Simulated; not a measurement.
# Ga2NaTl, a composed functional: a self-consistent calculation at fixed positions

Program: an electronic-structure code (development build), plane waves with its own PAW datasets. The cell is a known structure type with other elements put in, at an estimated volume. It was generated, and needn't be a real material.

## Input

Lengths are in Å, energies in eV and positions fractional. Keys for the starting density, mixing and convergence are left out.

```yaml
crystal:
  lattice:
    - [1.82514, 3.16123, 0.0]
    - [-1.82514, 3.16123, 0.0]
    - [0.0, -2.107487, 5.992998]
  atoms:
    - { symbol: Ga, position: [0.25, 0.25, 0.75] }
    - { symbol: Ga, position: [0.75, 0.75, 0.25] }
    - { symbol: Na, position: [0.5, 0.5, 0.5] }
    - { symbol: Tl, position: [0.0, 0.0, 0.0] }
kpoints:
  mp_grid: { grid: [4, 4, 2], shift: [0, 0, 0] }
magnetization:
  spin_polarized: false
scf:
  occupations: { method: gaussian, width: 0.0686 }
hamiltonian:
  pseudopotentials: { kind: paw }
  xc: { preset: r2scan0, exx: 0.268 }
basis:
  ecutwfc: 500
```

## Result

The hybrid ran on the mesh above. Its free energy and density were then corrected to a 6×6×3 mesh, by adding the change that an r2SCAN run showed between the two meshes.

- Free energy: -20518.8927 eV per cell, -5129.7232 eV per atom (its zero depends on the PAW datasets)
- Valence electrons: 48
- k-points at the start of the run: 14
- Spin: not polarised

Electrons near each atom are the smooth valence density's integral over a sphere (radii in Å: Ga 1.40, Na 1.40, Tl 1.40). The spheres may overlap, only waves up to 11 Å⁻¹ are summed, and the values aren't ionic charges.

| Atom | Electrons |
|---|---|
| Ga 1 | 12.13 |
| Ga 2 | 12.13 |
| Na 3 | 8.79 |
| Tl 4 | 11.83 |

Long-wave Fourier components of the smooth valence density, as its integral over the cell times exp(-iG·r), in electrons:

| h k l | d, Å | Re | Im |
|---|---|---|---|
| 0 0 1 | 5.993 | 2.72 | 0.00 |
| 0 1 0 | 3.114 | 0.51 | 0.00 |
| 1 1 -1 | 3.114 | 0.52 | 0.00 |
| 1 0 0 | 3.114 | 0.51 | 0.00 |
| 0 0 2 | 2.997 | -4.53 | 0.00 |
| 1 1 0 | 2.982 | -4.70 | 0.00 |
| 0 1 -1 | 2.982 | -4.64 | 0.00 |
| 1 0 -1 | 2.982 | -4.64 | 0.00 |
| 0 1 1 | 2.586 | 28.5 | 0.00 |
| 1 0 1 | 2.586 | 28.5 | 0.00 |
| 1 1 -2 | 2.586 | 28.5 | 0.00 |
| 0 1 -2 | 2.374 | -0.80 | 0.00 |
| 1 1 1 | 2.374 | -0.80 | 0.00 |
| 1 0 -2 | 2.374 | -0.80 | 0.00 |

This state isn't known to be the ground state.
